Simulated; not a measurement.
# NiCl2, r2SCAN50: a self-consistent calculation at fixed positions

Program: an electronic-structure code (development build), plane waves with its own PAW datasets. The cell is a known structure type with other elements put in, at an estimated volume. It was generated, and needn't be a real material.

## Input

Lengths are in Å, energies in eV and positions fractional. Keys for the starting density, mixing and convergence are left out.

```yaml
crystal:
  lattice:
    - [3.495465, 0.0, 0.0]
    - [-1.747733, 3.027165, 0.0]
    - [0.0, 0.0, 5.766879]
  atoms:
    - { symbol: Ni, position: [0.0, 0.0, 0.0], spin: 2.0 }
    - { symbol: Cl, position: [0.33333, 0.66667, 0.25] }
    - { symbol: Cl, position: [0.66667, 0.33333, 0.75] }
kpoints:
  mp_grid: { grid: [4, 4, 2], shift: [0, 0, 0] }
magnetization:
  spin_polarized: true
scf:
  occupations: { method: fermi_dirac }
hamiltonian:
  pseudopotentials: { kind: paw }
  xc: r2scan50
basis:
  ecutwfc: 500
```

## Result

The hybrid ran on the mesh above. Its free energy and density were then corrected to a 6×6×3 mesh, by adding the change that an r2SCAN run showed between the two meshes.

- Free energy: -8011.9604 eV per cell, -2670.6535 eV per atom (its zero depends on the PAW datasets)
- Valence electrons: 32
- k-points at the start of the run: 8
- Spin: collinear
- Total spin moment of the cell: about 2.0 μB

Electrons near each atom are the smooth valence density's integral over a sphere (radii in Å: Ni 1.38, Cl 1.28). The spheres may overlap, only waves up to 11 Å⁻¹ are summed, and the values aren't ionic charges. The spin moments are the program's own, from other spheres that don't overlap.

| Atom | Electrons | Spin moment, μB |
|---|---|---|
| Ni 1 | 16.92 | 1.83 |
| Cl 2 | 6.28 | 0.08 |
| Cl 3 | 6.28 | 0.08 |

Long-wave Fourier components of the smooth valence density, as the integral over the cell of the density times exp(-iG·r), in electrons:

| h k l | d, Å | Re | Im |
|---|---|---|---|
| 0 0 1 | 5.767 | 16.2 | 0.00 |
| 0 1 0 | 3.027 | 9.88 | 0.00 |
| 1 0 0 | 3.027 | 9.88 | 0.00 |
| 1 -1 0 | 3.027 | 9.88 | 0.00 |
| 0 0 2 | 2.883 | 6.55 | 0.00 |
| 0 1 1 | 2.680 | 17.7 | 0.00 |
| 0 1 -1 | 2.680 | 7.56 | 0.00 |
| 1 0 1 | 2.680 | 7.56 | 0.00 |
| 1 0 -1 | 2.680 | 17.7 | 0.00 |
| 1 -1 1 | 2.680 | 17.7 | 0.00 |
| 1 -1 -1 | 2.680 | 7.56 | 0.00 |
| 0 1 2 | 2.088 | 12.5 | 0.00 |
| 0 1 -2 | 2.088 | 12.3 | 0.00 |
| 1 0 2 | 2.088 | 12.3 | 0.00 |

This state isn't known to be the ground state. The atoms' spin moments are those before the correction to the finer mesh.
